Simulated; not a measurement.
# SnBaO3, r2SCAN: a self-consistent calculation at fixed positions

Program: an electronic-structure code (development build), plane waves with its own PAW datasets. The cell is strained, with displaced atoms. It was generated, and needn't be a real material.

## Input

Lengths are in Å, energies in eV and positions fractional. Keys for the starting density, mixing and convergence are left out.

```yaml
crystal:
  lattice:
    - [3.972957, 0.056781, -0.012195]
    - [0.056781, 4.044492, 0.008721]
    - [-0.012195, 0.008721, 4.086589]
  atoms:
    - { symbol: Sn, position: [0.998708, 0.985803, 0.996086] }
    - { symbol: Ba, position: [0.516458, 0.497242, 0.484895] }
    - { symbol: O, position: [0.540824, 0.022642, 0.968797] }
    - { symbol: O, position: [0.984371, 0.479557, 0.985375] }
    - { symbol: O, position: [0.0573, 0.016846, 0.458882] }
kpoints:
  mp_grid: { grid: [5, 5, 5], shift: [0.5, 0.0, 0.0] }
magnetization:
  spin_polarized: false
scf:
  occupations: { method: fermi_dirac }
  lower_state_search: "off"
hamiltonian:
  pseudopotentials: { kind: paw }
  xc: r2scan
basis:
  ecutwfc: 500
```

## Result

- Free energy: -13712.3122 eV per cell, -2742.4624 eV per atom (its zero depends on the PAW datasets)
- Energy extrapolated to zero smearing: -13712.3122 eV per cell
- Valence electrons: 42
- k-points at the start of the run: 63
- Spin: not polarised

Electrons near each atom are the smooth valence density's integral over a sphere (radii in Å: Sn 1.40, Ba 1.40, O 0.95). The spheres may overlap, only waves up to 11 Å⁻¹ are summed, and the values aren't ionic charges.

| Atom | Electrons |
|---|---|
| Sn 1 | 13.19 |
| Ba 2 | 7.44 |
| O 3 | 5.88 |
| O 4 | 5.82 |
| O 5 | 5.82 |

Long-wave Fourier components of the smooth valence density, as the integral over the cell of the density times exp(-iG·r), in electrons:

| h k l | d, Å | Re | Im |
|---|---|---|---|
| 0 0 1 | 4.087 | 9.86 | -0.11 |
| 0 1 0 | 4.043 | 9.69 | -1.20 |
| 1 0 0 | 3.972 | 9.58 | 0.62 |
| 0 1 1 | 2.881 | 6.56 | -0.18 |
| 1 1 0 | 2.874 | 6.40 | -0.78 |
| 0 1 -1 | 2.868 | 6.46 | 0.22 |
| 1 0 -1 | 2.857 | 7.62 | 3.83 |
| 1 0 1 | 2.839 | 6.27 | 1.78 |
| 1 -1 0 | 2.794 | 6.03 | -1.44 |
| 1 1 -1 | 2.353 | -5.05 | 4.93 |
| 1 1 1 | 2.350 | -6.40 | 1.13 |
| 1 -1 -1 | 2.314 | -5.81 | 3.10 |
| 1 -1 1 | 2.299 | -6.41 | -0.86 |
| 0 0 2 | 2.043 | 15.3 | 3.85 |

This state isn't known to be the ground state.
